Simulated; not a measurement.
# PtBr6Ca, r2SCAN with spin-orbit coupling: a self-consistent calculation at fixed positions

Program: an electronic-structure code (development build), plane waves with its own PAW datasets. The cell is a known structure type with other elements put in, then strained and with its atoms displaced. It was generated, and needn't be a real material.

## Input

Lengths are in Å, energies in eV and positions fractional. Keys for the starting density, mixing and convergence are left out.

```yaml
crystal:
  lattice:
    - [6.980186, 0.078236, 0.143239]
    - [-3.422338, 5.846121, 0.052465]
    - [-3.332834, 2.057341, 6.587714]
  atoms:
    - { symbol: Pt, position: [0.005242, 0.027499, 0.983246] }
    - { symbol: Br, position: [0.223217, 0.076744, 0.790129] }
    - { symbol: Br, position: [0.898957, 0.35667, 0.77997] }
    - { symbol: Br, position: [0.650152, 0.751357, 0.793812] }
    - { symbol: Br, position: [0.753915, 0.899315, 0.216684] }
    - { symbol: Br, position: [0.089377, 0.650742, 0.208634] }
    - { symbol: Br, position: [0.356884, 0.248288, 0.196622] }
    - { symbol: Ca, position: [0.478843, 0.496431, 0.484183] }
kpoints:
  mp_grid: { grid: [3, 3, 3], shift: [0.5, 0.5, 0.0] }
magnetization:
  noncollinear: true
  spin_orbit: true
scf:
  occupations: { method: fermi_dirac, width: 0.0126 }
hamiltonian:
  pseudopotentials: { kind: paw_fr }
  xc: r2scan
basis:
  ecutwfc: 500
```

## Result

- Free energy: -31076.8008 eV per cell, -3884.6001 eV per atom (its zero depends on the PAW datasets)
- Energy extrapolated to zero smearing: -31076.8008 eV per cell
- Valence electrons: 70
- k-points at the start of the run: 14
- Spin: spinor wavefunctions, with every site's spin moment under 0.01 μB

Electrons near each atom are the smooth valence density's integral over a sphere (radii in Å: Pt 1.40, Br 1.40, Ca 1.40). The spheres may overlap, only waves up to 11 Å⁻¹ are summed, and the values aren't ionic charges.

| Atom | Electrons |
|---|---|
| Pt 1 | 17.02 |
| Br 2 | 6.18 |
| Br 3 | 6.20 |
| Br 4 | 6.05 |
| Br 5 | 6.08 |
| Br 6 | 6.09 |
| Br 7 | 6.09 |
| Ca 8 | 8.26 |

Long-wave Fourier components of the smooth valence density, as its integral over the cell times exp(-iG·r), in electrons:

| h k l | d, Å | Re | Im |
|---|---|---|---|
| 0 0 1 | 6.610 | 16.4 | 0.92 |
| 1 0 0 | 5.885 | 11.0 | -0.96 |
| 1 -1 -1 | 5.672 | 10.5 | -0.15 |
| 0 1 0 | 5.576 | 9.82 | -1.86 |
| 0 1 1 | 5.151 | 26.2 | 0.07 |
| 1 -1 0 | 5.128 | 26.6 | 2.14 |
| 1 0 -1 | 5.045 | 25.6 | -2.98 |
| 1 0 1 | 3.946 | 16.6 | 2.62 |
| 1 -1 -2 | 3.782 | 17.3 | -1.69 |
| 0 1 -1 | 3.716 | 16.1 | -4.01 |
| 2 -1 -1 | 3.487 | 8.51 | 0.16 |
| 1 1 0 | 3.449 | 8.58 | -1.82 |
| 1 -2 -1 | 3.386 | 6.99 | 2.32 |
| 0 1 2 | 3.352 | 4.28 | -0.95 |

This state isn't known to be the ground state.
